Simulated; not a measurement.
# Cl8Pa2, a composed functional: a self-consistent calculation at fixed positions

Program: an electronic-structure code (development build), plane waves with its own PAW datasets. The cell is a known structure type with other elements put in, at an estimated volume, with no exact symmetry. It was generated, and needn't be a real material.

## Input

Lengths are in Å, energies in eV and positions fractional. Keys for the starting density, mixing and convergence are left out.

```yaml
crystal:
  lattice:
    - [-4.29081691, 4.25914158, 3.83865355]
    - [4.22866599, -4.26692263, 3.77777241]
    - [4.29009423, 4.26619994, -3.84736637]
  atoms:
    - { symbol: Cl, position: [0.37288, 0.804348, 0.57651] }
    - { symbol: Cl, position: [0.802366, 0.747234, 0.439628] }
    - { symbol: Cl, position: [0.741907, 0.805448, 0.943837] }
    - { symbol: Cl, position: [0.794704, 0.33951, 0.043069] }
    - { symbol: Cl, position: [0.652756, 0.216303, 0.442011] }
    - { symbol: Cl, position: [0.204368, 0.644663, 0.94175] }
    - { symbol: Cl, position: [0.237929, 0.175881, 0.040231] }
    - { symbol: Cl, position: [0.186879, 0.264382, 0.543526] }
    - { symbol: Pa, position: [0.109222, 0.86501, 0.238158] }
    - { symbol: Pa, position: [0.856958, 0.105971, 0.744147] }
kpoints:
  mp_grid: { grid: [3, 3, 3], shift: [0.0, 0.5, 0.0] }
magnetization:
  spin_polarized: false
scf:
  occupations: { method: gaussian, width: 0.2182 }
  lower_state_search: "off"
hamiltonian:
  pseudopotentials: { kind: paw }
  xc: { exchange: pbe, correlation: lyp }
basis:
  ecutwfc: 420
```

## Result

- Free energy: -35922.0935 eV per cell, -3592.2093 eV per atom (its zero depends on the PAW datasets)
- Energy extrapolated to zero smearing: -35921.8653 eV per cell
- Valence electrons: 82
- k-points at the start of the run: 14
- Spin: not polarised

Electrons near each atom are the smooth valence density's integral over a sphere (radii in Å: Cl 1.28, Pa 1.40). The spheres may overlap, only waves up to 11 Å⁻¹ are summed, and the values aren't ionic charges.

| Atom | Electrons |
|---|---|
| Cl 1 | 6.23 |
| Cl 2 | 6.26 |
| Cl 3 | 6.28 |
| Cl 4 | 6.26 |
| Cl 5 | 6.21 |
| Cl 6 | 6.22 |
| Cl 7 | 6.25 |
| Cl 8 | 6.22 |
| Pa 9 | 9.57 |
| Pa 10 | 9.62 |

Long-wave Fourier components of the smooth valence density, as its integral over the cell times exp(-iG·r), in electrons:

| h k l | d, Å | Re | Im |
|---|---|---|---|
| 1 -1 0 | 6.026 | 0.08 | 1.55 |
| 0 0 1 | 6.025 | 0.85 | 1.18 |
| 1 0 -1 | 5.724 | 12.3 | 0.77 |
| 0 1 -1 | 5.685 | -9.60 | -0.05 |
| 1 0 0 | 5.674 | 13.0 | 2.10 |
| 0 1 0 | 5.632 | 13.7 | 0.90 |
| 1 -1 1 | 4.263 | -20.0 | -2.38 |
| 1 -1 -1 | 4.259 | 19.1 | 0.01 |
| 1 1 -1 | 3.808 | 1.12 | -0.06 |
| 1 0 -2 | 3.429 | 2.52 | -0.38 |
| 2 -1 -1 | 3.426 | -2.30 | 0.14 |
| 0 1 -2 | 3.421 | -1.33 | -1.02 |
| 2 -1 0 | 3.417 | 2.52 | -1.34 |
| 1 -2 1 | 3.402 | 0.26 | 0.13 |

This state isn't known to be the ground state.
